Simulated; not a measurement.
# Mn2, PBE: a self-consistent calculation at fixed positions

Program: an electronic-structure code (development build), plane waves with its own PAW datasets. The cell is a known structure type with other elements put in, at an estimated volume. It was generated, and needn't be a real material.

## Input

Lengths are in Å, energies in eV and positions fractional. Keys for the starting density, mixing and convergence are left out.

```yaml
crystal:
  lattice:
    - [3.05129612, 0.0, 0.0]
    - [0.0, 3.05129612, 0.0]
    - [0.0, 0.0, 3.05129612]
  atoms:
    - { symbol: Mn, position: [0.0, 0.0, 0.0], spin: 4.28, spin_axis: [-0.05808, 0.21569, -0.97473] }
    - { symbol: Mn, position: [0.5, 0.5, 0.5], spin: 4.28, spin_axis: [-0.45346, -0.20033, -0.86847] }
kpoints:
  mp_grid: { grid: [6, 6, 6], shift: [0.0, 0.0, 0.0] }
magnetization:
  noncollinear: true
  spin_orbit: false
scf:
  occupations: { method: fermi_dirac, width: 0.0302 }
hamiltonian:
  pseudopotentials: { kind: paw }
  xc: pbe
basis:
  ecutwfc: 420
```

## Result

The moments were held by a constraint that the input above leaves out: spin_locking {"lock_directions": true}.

- Free energy: -7796.5129 eV per cell, -3898.2565 eV per atom (its zero depends on the PAW datasets)
- Energy extrapolated to zero smearing: -7796.5059 eV per cell
- Valence electrons: 30
- k-points at the start of the run: 20
- Spin: spinor wavefunctions
- Total spin moment of the cell: about (-1.4, 0.0, -4.9) μB

Electrons near each atom are the smooth valence density's integral over a sphere (radii in Å: Mn 1.40). The spheres may overlap, only waves up to 11 Å⁻¹ are summed, and the values aren't ionic charges. The spin moments are the program's own, under a smooth weight round each atom that overlaps its neighbours', so an atom can show some of a neighbour's spin and they needn't add up to the total.

| Atom | Electrons | Spin moment (x, y, z), μB |
|---|---|---|
| Mn 1 | 14.43 | -0.17, 0.51, -2.41 |
| Mn 2 | 14.43 | -1.10, -0.47, -2.16 |

Long-wave Fourier components of the smooth valence density, as its integral over the cell times exp(-iG·r), in electrons:

| h k l | d, Å | Re | Im |
|---|---|---|---|
| 0 1 1 | 2.158 | 16.1 | 0.00 |
| 0 1 -1 | 2.158 | 16.1 | 0.00 |
| 1 0 1 | 2.158 | 16.1 | 0.00 |
| 1 0 -1 | 2.158 | 16.1 | 0.00 |
| 1 1 0 | 2.158 | 16.1 | 0.00 |
| 1 -1 0 | 2.158 | 16.1 | 0.00 |
| 0 0 2 | 1.526 | 10.8 | 0.00 |
| 0 2 0 | 1.526 | 10.8 | 0.00 |
| 2 0 0 | 1.526 | 10.8 | 0.00 |
| 1 1 2 | 1.246 | 7.43 | 0.00 |
| 1 1 -2 | 1.246 | 7.43 | 0.00 |
| 1 -1 2 | 1.246 | 7.43 | 0.00 |
| 1 -1 -2 | 1.246 | 7.43 | 0.00 |
| 1 2 1 | 1.246 | 7.43 | 0.00 |
